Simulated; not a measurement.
# Tb6Pd6Mg6, PBE: a self-consistent calculation at fixed positions

Program: an electronic-structure code (development build), plane waves with its own PAW datasets. The cell is a slab in vacuum. It was generated, and needn't be a real material.

## Input

Lengths are in Å, energies in eV and positions fractional. Keys for the starting density, mixing and convergence are left out.

```yaml
crystal:
  lattice:
    - [4.023071, 0.0, 0.0]
    - [0.129511, 12.954295, 0.0]
    - [0.0, 0.0, 16.229596]
  atoms:
    - { symbol: Tb, position: [0.527478, 0.818284, 0.113732] }
    - { symbol: Tb, position: [0.532763, 0.316496, 0.346901] }
    - { symbol: Tb, position: [0.519011, 0.539793, 0.051563] }
    - { symbol: Tb, position: [0.577462, 0.005021, 0.287925] }
    - { symbol: Tb, position: [0.50602, 0.096962, 0.055937] }
    - { symbol: Tb, position: [0.512979, 0.60978, 0.277086] }
    - { symbol: Pd, position: [0.551581, 0.320828, 0.140278] }
    - { symbol: Pd, position: [0.477302, 0.803606, 0.384187] }
    - { symbol: Mg, position: [0.960839, 0.317797, 0.033079] }
    - { symbol: Mg, position: [0.96929, 0.795765, 0.254864] }
    - { symbol: Mg, position: [0.005517, 0.201566, 0.192151] }
    - { symbol: Mg, position: [0.95485, 0.690495, 0.437501] }
    - { symbol: Mg, position: [0.036408, 0.432904, 0.207464] }
    - { symbol: Mg, position: [0.029181, 0.922244, 0.416433] }
    - { symbol: Pd, position: [0.064138, 0.662971, 0.133641] }
    - { symbol: Pd, position: [0.022117, 0.148805, 0.380301] }
    - { symbol: Pd, position: [0.024921, 0.993729, 0.132894] }
    - { symbol: Pd, position: [0.078141, 0.472181, 0.377755] }
kpoints:
  mp_grid: { grid: [5, 2, 1], shift: [0.0, 0.0, 0.0] }
magnetization:
  spin_polarized: false
scf:
  occupations: { method: fermi_dirac }
  lower_state_search: "off"
hamiltonian:
  pseudopotentials: { kind: paw }
  xc: pbe
basis:
  ecutwfc: 420
```

## Result

- Free energy: -113016.5051 eV per cell, -6278.6947 eV per atom (its zero depends on the PAW datasets)
- Energy extrapolated to zero smearing: -113013.8410 eV per cell
- Valence electrons: 282
- k-points at the start of the run: 6
- Spin: not polarised

Electrons near each atom are the smooth valence density's integral over a sphere (radii in Å: Tb 1.40, Pd 1.40, Mg 1.40). The spheres may overlap, only waves up to 11 Å⁻¹ are summed, and the values aren't ionic charges.

| Atom | Electrons |
|---|---|
| Tb 1 | 16.92 |
| Tb 2 | 16.84 |
| Tb 3 | 16.85 |
| Tb 4 | 16.85 |
| Tb 5 | 16.93 |
| Tb 6 | 16.86 |
| Pd 7 | 17.40 |
| Pd 8 | 17.38 |
| Mg 9 | 9.01 |
| Mg 10 | 9.12 |
| Mg 11 | 9.05 |
| Mg 12 | 8.91 |
| Mg 13 | 9.04 |
| Mg 14 | 9.07 |
| Pd 15 | 17.39 |
| Pd 16 | 17.16 |
| Pd 17 | 17.35 |
| Pd 18 | 17.22 |

Long-wave Fourier components of the smooth valence density, as its integral over the cell times exp(-iG·r), in electrons:

| h k l | d, Å | Re | Im |
|---|---|---|---|
| 0 0 1 | 16.230 | 24.7 | -192 |
| 0 1 0 | 12.954 | -0.73 | 5.10 |
| 0 1 1 | 10.124 | 2.54 | -10.8 |
| 0 1 -1 | 10.124 | -8.07 | -9.55 |
| 0 0 2 | 8.115 | -16.2 | -8.25 |
| 0 1 2 | 6.877 | 2.22 | -4.92 |
| 0 1 -2 | 6.877 | -1.61 | -0.38 |
| 0 2 0 | 6.477 | -2.22 | -1.69 |
| 0 2 1 | 6.016 | 11.7 | -8.90 |
| 0 2 -1 | 6.016 | 6.52 | -14.6 |
| 0 0 3 | 5.410 | 22.4 | -84.2 |
| 0 2 2 | 5.062 | -7.34 | -6.70 |
| 0 2 -2 | 5.062 | 8.90 | -5.10 |
| 0 1 3 | 4.992 | -4.91 | -25.0 |

This state isn't known to be the ground state.
